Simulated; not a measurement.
# TiOW4C4, r2SCAN: a self-consistent calculation at fixed positions

Program: an electronic-structure code (development build), plane waves with its own PAW datasets. The cell is a stack of two films. It was generated, and needn't be a real material.

## Input

Lengths are in Å, energies in eV and positions fractional. Keys for the starting density, mixing and convergence are left out.

```yaml
crystal:
  lattice:
    - [2.956243, -0.033584, -0.050697]
    - [1.507205, -2.589909, -0.000782]
    - [-0.251001, -0.140444, 14.641958]
  atoms:
    - { symbol: Ti, position: [0.222699, 0.219481, 0.127959], spin: 1.0 }
    - { symbol: O, position: [0.543241, 0.579955, 0.047211] }
    - { symbol: W, position: [0.764559, 0.018569, 0.353161], spin: 1.0 }
    - { symbol: W, position: [0.742016, 0.036471, 0.536156], spin: 1.0 }
    - { symbol: W, position: [0.779739, 0.056738, 0.729756], spin: 1.0 }
    - { symbol: W, position: [0.710128, 0.112504, 0.920686], spin: 1.0 }
    - { symbol: C, position: [0.419015, 0.761234, 0.249212] }
    - { symbol: C, position: [0.412918, 0.723364, 0.438873] }
    - { symbol: C, position: [0.434897, 0.755572, 0.631572] }
    - { symbol: C, position: [0.430428, 0.814017, 0.828249] }
kpoints:
  mp_grid: { grid: [7, 7, 2], shift: [0.5, 0.5, 0.5] }
magnetization:
  spin_polarized: true
scf:
  occupations: { method: fermi_dirac }
hamiltonian:
  pseudopotentials: { kind: paw }
  xc: r2scan
basis:
  ecutwfc: 500
```

## Result

- Free energy: -45668.1326 eV per cell, -4566.8133 eV per atom (its zero depends on the PAW datasets)
- Energy extrapolated to zero smearing: -45668.0680 eV per cell
- Valence electrons: 90
- k-points at the start of the run: 49
- Spin: collinear
- Total spin moment of the cell: about 0.0 μB

Electrons near each atom are the smooth valence density's integral over a sphere (radii in Å: Ti 1.40, O 0.95, W 1.40, C 1.06). The spheres may overlap, only waves up to 11 Å⁻¹ are summed, and the values aren't ionic charges. The spin moments are the program's own, from other spheres that don't overlap.

| Atom | Electrons | Spin moment, μB |
|---|---|---|
| Ti 1 | 11.23 | 0.15 |
| O 2 | 5.76 | -0.01 |
| W 3 | 12.95 | 0.00 |
| W 4 | 12.93 | 0.00 |
| W 5 | 12.84 | 0.00 |
| W 6 | 12.68 | -0.08 |
| C 7 | 3.72 | -0.01 |
| C 8 | 4.20 | 0.00 |
| C 9 | 4.06 | 0.00 |
| C 10 | 4.11 | 0.01 |

Long-wave Fourier components of the smooth valence density, as its integral over the cell times exp(-iG·r), in electrons:

| h k l | d, Å | Re | Im |
|---|---|---|---|
| 0 0 1 | 14.633 | -1.88 | 2.98 |
| 0 0 2 | 7.317 | 3.39 | 1.71 |
| 0 0 3 | 4.878 | 0.47 | -4.92 |
| 0 0 4 | 3.658 | -5.57 | -2.27 |
| 0 0 5 | 2.927 | -12.8 | 16.5 |
| 1 1 0 | 2.588 | 7.76 | 10.2 |
| 0 1 0 | 2.572 | 20.4 | -4.79 |
| 1 1 -1 | 2.557 | 3.10 | -14.0 |
| 0 1 1 | 2.542 | -8.36 | -1.04 |
| 1 1 1 | 2.539 | -8.80 | -1.55 |
| 1 0 0 | 2.537 | -9.58 | 14.5 |
| 0 1 -1 | 2.525 | -7.20 | -11.0 |
| 1 0 -1 | 2.516 | 6.75 | -6.93 |
| 1 0 1 | 2.483 | -11.5 | -7.34 |

This state isn't known to be the ground state.
